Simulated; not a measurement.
# Tl3Y, a composed functional: a self-consistent calculation at fixed positions

Program: an electronic-structure code (development build), plane waves with its own PAW datasets. The cell matches entry 1527196 of the Crystallography Open Database, at 0.992 times its volume per atom.

## Input

Lengths are in Å, energies in eV and positions fractional. Keys for the starting density, mixing and convergence are left out.

```yaml
crystal:
  lattice:
    - [4.66682134, 0.0, 0.0]
    - [0.0, 4.66682134, 0.0]
    - [0.0, 0.0, 4.66682134]
  atoms:
    - { symbol: Tl, position: [0.0, 0.5, 0.5] }
    - { symbol: Tl, position: [0.5, 0.0, 0.5] }
    - { symbol: Tl, position: [0.5, 0.5, 0.0] }
    - { symbol: "Y", position: [0.0, 0.0, 0.0] }
kpoints:
  mp_grid: { grid: [4, 4, 4], shift: [0.5, 0.5, 0.5] }
magnetization:
  spin_polarized: false
scf:
  occupations: { method: fermi_dirac }
  lower_state_search: "off"
hamiltonian:
  pseudopotentials: { kind: paw }
  xc: { exchange: rpbe, correlation: lda }
basis:
  ecutwfc: 420
```

## Result

- Free energy: -38563.7386 eV per cell, -9640.9346 eV per atom (its zero depends on the PAW datasets)
- Energy extrapolated to zero smearing: -38563.6777 eV per cell
- Valence electrons: 50
- k-points at the start of the run: 4
- Spin: not polarised

Electrons near each atom are the smooth valence density's integral over a sphere (radii in Å: Tl 1.40, Y 1.40). The spheres may overlap, only waves up to 11 Å⁻¹ are summed, and the values aren't ionic charges.

| Atom | Electrons |
|---|---|
| Tl 1 | 11.41 |
| Tl 2 | 11.41 |
| Tl 3 | 11.41 |
| Y 4 | 8.89 |

Long-wave Fourier components of the smooth valence density, as its integral over the cell times exp(-iG·r), in electrons:

| h k l | d, Å | Re | Im |
|---|---|---|---|
| 0 0 1 | 4.667 | -2.04 | 0.00 |
| 0 1 0 | 4.667 | -2.04 | 0.00 |
| 1 0 0 | 4.667 | -2.04 | 0.00 |
| 0 1 1 | 3.300 | -1.92 | 0.00 |
| 0 1 -1 | 3.300 | -1.92 | 0.00 |
| 1 0 1 | 3.300 | -1.92 | 0.00 |
| 1 0 -1 | 3.300 | -1.92 | 0.00 |
| 1 1 0 | 3.300 | -1.92 | 0.00 |
| 1 -1 0 | 3.300 | -1.92 | 0.00 |
| 1 1 1 | 2.694 | 22.9 | 0.00 |
| 1 1 -1 | 2.694 | 22.9 | 0.00 |
| 1 -1 1 | 2.694 | 22.9 | 0.00 |
| 1 -1 -1 | 2.694 | 22.9 | 0.00 |
| 0 0 2 | 2.333 | 18.6 | 0.00 |

This state isn't known to be the ground state.
